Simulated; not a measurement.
# YPd, PBE: a self-consistent calculation at fixed positions

Program: an electronic-structure code (development build), plane waves with its own PAW datasets. The system is an isolated atom, molecule or cluster in a periodic box.

## Input

Lengths are in Å, energies in eV and positions fractional. Keys for the starting density, mixing and convergence are left out.

```yaml
crystal:
  lattice:
    - [6.844059, 0.0, 0.0]
    - [0.0, 11.753453, 0.0]
    - [0.0, 0.0, 9.734369]
  atoms:
    - { symbol: "Y", position: [0.341032, 0.053999, 0.184493] }
    - { symbol: Pd, position: [0.459833, 0.806062, 0.344956] }
kpoints:
  mp_grid: { grid: [1, 1, 1], shift: [0.0, 0.0, 0.0] }
magnetization:
  spin_polarized: false
scf:
  occupations: { method: fermi_dirac }
  lower_state_search: "off"
hamiltonian:
  pseudopotentials: { kind: paw }
  xc: pbe
basis:
  ecutwfc: 420
```

## Result

- Free energy: -10815.4609 eV per cell, -5407.7304 eV per atom (its zero depends on the PAW datasets)
- Energy extrapolated to zero smearing: -10815.3435 eV per cell
- Valence electrons: 29
- k-points at the start of the run: 1
- Spin: not polarised

Electrons near each atom are the smooth valence density's integral over a sphere (radii in Å: Y 1.40, Pd 1.40). The spheres may overlap, only waves up to 11 Å⁻¹ are summed, and the values aren't ionic charges.

| Atom | Electrons |
|---|---|
| Y 1 | 8.60 |
| Pd 2 | 16.94 |

Long-wave Fourier components of the smooth valence density, as its integral over the cell times exp(-iG·r), in electrons:

| h k l | d, Å | Re | Im |
|---|---|---|---|
| 0 1 0 | 11.754 | 15.7 | 13.2 |
| 0 0 1 | 9.734 | -5.83 | -23.4 |
| 0 1 1 | 7.497 | 10.4 | -22.8 |
| 0 1 -1 | 7.497 | -10.2 | 2.82 |
| 1 0 0 | 6.844 | -20.8 | -11.5 |
| 1 1 0 | 5.914 | -8.20 | -21.1 |
| 1 -1 0 | 5.914 | -11.2 | 5.06 |
| 0 2 0 | 5.877 | -5.53 | 5.27 |
| 1 0 1 | 5.599 | -2.76 | 16.3 |
| 1 0 -1 | 5.599 | 16.4 | -17.2 |
| 1 1 1 | 5.055 | -18.6 | 13.6 |
| 1 1 -1 | 5.055 | 15.5 | -0.24 |
| 1 -1 1 | 5.055 | 7.74 | -0.99 |
| 1 -1 -1 | 5.055 | 0.68 | -19.0 |

This state isn't known to be the ground state.
